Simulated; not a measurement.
# Rb4Sn4H8, r2SCAN: a self-consistent calculation at fixed positions

Program: an electronic-structure code (development build), plane waves with its own PAW datasets. The cell is a known structure type with other elements put in, then strained and with its atoms displaced. It was generated, and needn't be a real material.

## Input

Lengths are in Å, energies in eV and positions fractional. Keys for the starting density, mixing and convergence are left out.

```yaml
crystal:
  lattice:
    - [7.740417, -0.002678, 0.000632]
    - [-0.001611, 4.658943, -0.000742]
    - [0.00081, -0.001579, 9.912476]
  atoms:
    - { symbol: Rb, position: [0.39135, 0.249595, 0.16184] }
    - { symbol: Rb, position: [0.124697, 0.774023, 0.67998] }
    - { symbol: Rb, position: [0.890653, 0.245718, 0.323995] }
    - { symbol: Rb, position: [0.612036, 0.754106, 0.823948] }
    - { symbol: Sn, position: [0.432809, 0.253914, 0.532271] }
    - { symbol: Sn, position: [0.079447, 0.749607, 0.03111] }
    - { symbol: Sn, position: [0.92558, 0.257507, 0.969971] }
    - { symbol: Sn, position: [0.553446, 0.758583, 0.46744] }
    - { symbol: H, position: [0.239928, 0.253723, 0.481376] }
    - { symbol: H, position: [0.275174, 0.7705, 0.980801] }
    - { symbol: H, position: [0.731516, 0.258882, 0.016007] }
    - { symbol: H, position: [0.753865, 0.749152, 0.516836] }
    - { symbol: H, position: [0.10287, 0.759401, 0.20459] }
    - { symbol: H, position: [0.387053, 0.252415, 0.704079] }
    - { symbol: H, position: [0.609684, 0.757526, 0.300477] }
    - { symbol: H, position: [0.907394, 0.243716, 0.796188] }
kpoints:
  mp_grid: { grid: [3, 4, 2], shift: [0.0, 0.0, 0.5] }
magnetization:
  spin_polarized: false
scf:
  occupations: { method: fermi_dirac }
  lower_state_search: "off"
hamiltonian:
  pseudopotentials: { kind: paw }
  xc: r2scan
basis:
  ecutwfc: 500
```

## Result

- Free energy: -37389.6049 eV per cell, -2336.8503 eV per atom (its zero depends on the PAW datasets)
- Energy extrapolated to zero smearing: -37389.4835 eV per cell
- Valence electrons: 100
- k-points at the start of the run: 12
- Spin: not polarised

Electrons near each atom are the smooth valence density's integral over a sphere (radii in Å: Rb 1.40, Sn 1.40, H 0.66). The spheres may overlap, only waves up to 11 Å⁻¹ are summed, and the values aren't ionic charges.

| Atom | Electrons |
|---|---|
| Rb 1 | 7.47 |
| Rb 2 | 7.47 |
| Rb 3 | 7.47 |
| Rb 4 | 7.47 |
| Sn 5 | 12.77 |
| Sn 6 | 12.68 |
| Sn 7 | 12.70 |
| Sn 8 | 12.74 |
| H 9 | 0.74 |
| H 10 | 0.72 |
| H 11 | 0.74 |
| H 12 | 0.72 |
| H 13 | 0.66 |
| H 14 | 0.66 |
| H 15 | 0.67 |
| H 16 | 0.67 |

Long-wave Fourier components of the smooth valence density, as its integral over the cell times exp(-iG·r), in electrons:

| h k l | d, Å | Re | Im |
|---|---|---|---|
| 0 0 1 | 9.912 | 0.84 | 0.35 |
| 1 0 0 | 7.740 | -1.65 | -1.87 |
| 1 0 1 | 6.101 | 33.8 | -0.01 |
| 1 0 -1 | 6.100 | 32.8 | 0.85 |
| 0 0 2 | 4.956 | 27.1 | -0.38 |
| 0 1 0 | 4.659 | 1.22 | -0.06 |
| 0 1 -1 | 4.217 | 8.23 | -0.80 |
| 0 1 1 | 4.216 | -10.4 | 0.13 |
| 1 0 2 | 4.174 | -20.5 | -0.47 |
| 1 0 -2 | 4.174 | 17.5 | -1.74 |
| 1 -1 0 | 3.993 | -2.10 | 0.41 |
| 1 1 0 | 3.990 | 1.87 | -1.31 |
| 2 0 0 | 3.870 | 26.2 | 0.76 |
| 1 -1 1 | 3.704 | -12.7 | -0.57 |

This state isn't known to be the ground state.
